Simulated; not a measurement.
# Tl6Pt6, PBE: a self-consistent calculation at fixed positions

Program: an electronic-structure code (development build), plane waves with its own PAW datasets. The cell is strained, with displaced atoms. It was generated, and needn't be a real material.

## Input

Lengths are in Å, energies in eV and positions fractional. Keys for the starting density, mixing and convergence are left out.

```yaml
crystal:
  lattice:
    - [2.828548, 4.8463, 0.010742]
    - [-2.808173, 4.834537, 0.000635]
    - [0.016731, 0.010873, 9.310144]
  atoms:
    - { symbol: Tl, position: [0.518504, 0.41092, 0.040136] }
    - { symbol: Tl, position: [0.458494, 0.486981, 0.473634] }
    - { symbol: Tl, position: [0.499389, 0.949611, 0.002371] }
    - { symbol: Tl, position: [0.472099, 0.03035, 0.521914] }
    - { symbol: Tl, position: [0.03015, 0.500717, 0.969983] }
    - { symbol: Tl, position: [0.999807, 0.495592, 0.509674] }
    - { symbol: Pt, position: [0.006839, 0.978544, 0.992036] }
    - { symbol: Pt, position: [0.970146, 0.041318, 0.522648] }
    - { symbol: Pt, position: [0.366716, 0.344775, 0.235731] }
    - { symbol: Pt, position: [0.326985, 0.353506, 0.763527] }
    - { symbol: Pt, position: [0.656436, 0.702784, 0.265458] }
    - { symbol: Pt, position: [0.688189, 0.660173, 0.769223] }
kpoints:
  mp_grid: { grid: [4, 4, 2], shift: [0.5, 0.5, 0.5] }
magnetization:
  spin_polarized: false
scf:
  occupations: { method: fermi_dirac }
  lower_state_search: "off"
hamiltonian:
  pseudopotentials: { kind: paw }
  xc: pbe
basis:
  ecutwfc: 420
```

## Result

- Free energy: -143788.3062 eV per cell, -11982.3588 eV per atom (its zero depends on the PAW datasets)
- Energy extrapolated to zero smearing: -143788.1966 eV per cell
- Valence electrons: 186
- k-points at the start of the run: 16
- Spin: not polarised

Electrons near each atom are the smooth valence density's integral over a sphere (radii in Å: Tl 1.40, Pt 1.40). The spheres may overlap, only waves up to 11 Å⁻¹ are summed, and the values aren't ionic charges.

| Atom | Electrons |
|---|---|
| Tl 1 | 12.14 |
| Tl 2 | 11.71 |
| Tl 3 | 11.65 |
| Tl 4 | 11.62 |
| Tl 5 | 11.82 |
| Tl 6 | 11.63 |
| Pt 7 | 16.96 |
| Pt 8 | 16.92 |
| Pt 9 | 17.46 |
| Pt 10 | 17.04 |
| Pt 11 | 16.85 |
| Pt 12 | 16.95 |

Long-wave Fourier components of the smooth valence density, as its integral over the cell times exp(-iG·r), in electrons:

| h k l | d, Å | Re | Im |
|---|---|---|---|
| 0 0 1 | 9.310 | 3.22 | 2.69 |
| 1 0 0 | 4.880 | -20.6 | -1.01 |
| 0 1 0 | 4.862 | -19.3 | -4.29 |
| 1 1 0 | 4.840 | -18.7 | 10.7 |
| 0 0 2 | 4.655 | 26.5 | 1.49 |
| 1 0 1 | 4.330 | -0.75 | 11.4 |
| 1 0 -1 | 4.315 | -2.35 | -14.4 |
| 0 1 -1 | 4.313 | -0.52 | 3.56 |
| 0 1 1 | 4.306 | 0.48 | 5.42 |
| 1 1 1 | 4.299 | 2.01 | -2.09 |
| 1 1 -1 | 4.290 | -3.27 | 10.1 |
| 1 0 2 | 3.376 | 31.0 | -2.04 |
| 0 1 -2 | 3.366 | 41.2 | 1.17 |
| 1 0 -2 | 3.361 | 35.9 | -4.86 |

This state isn't known to be the ground state.
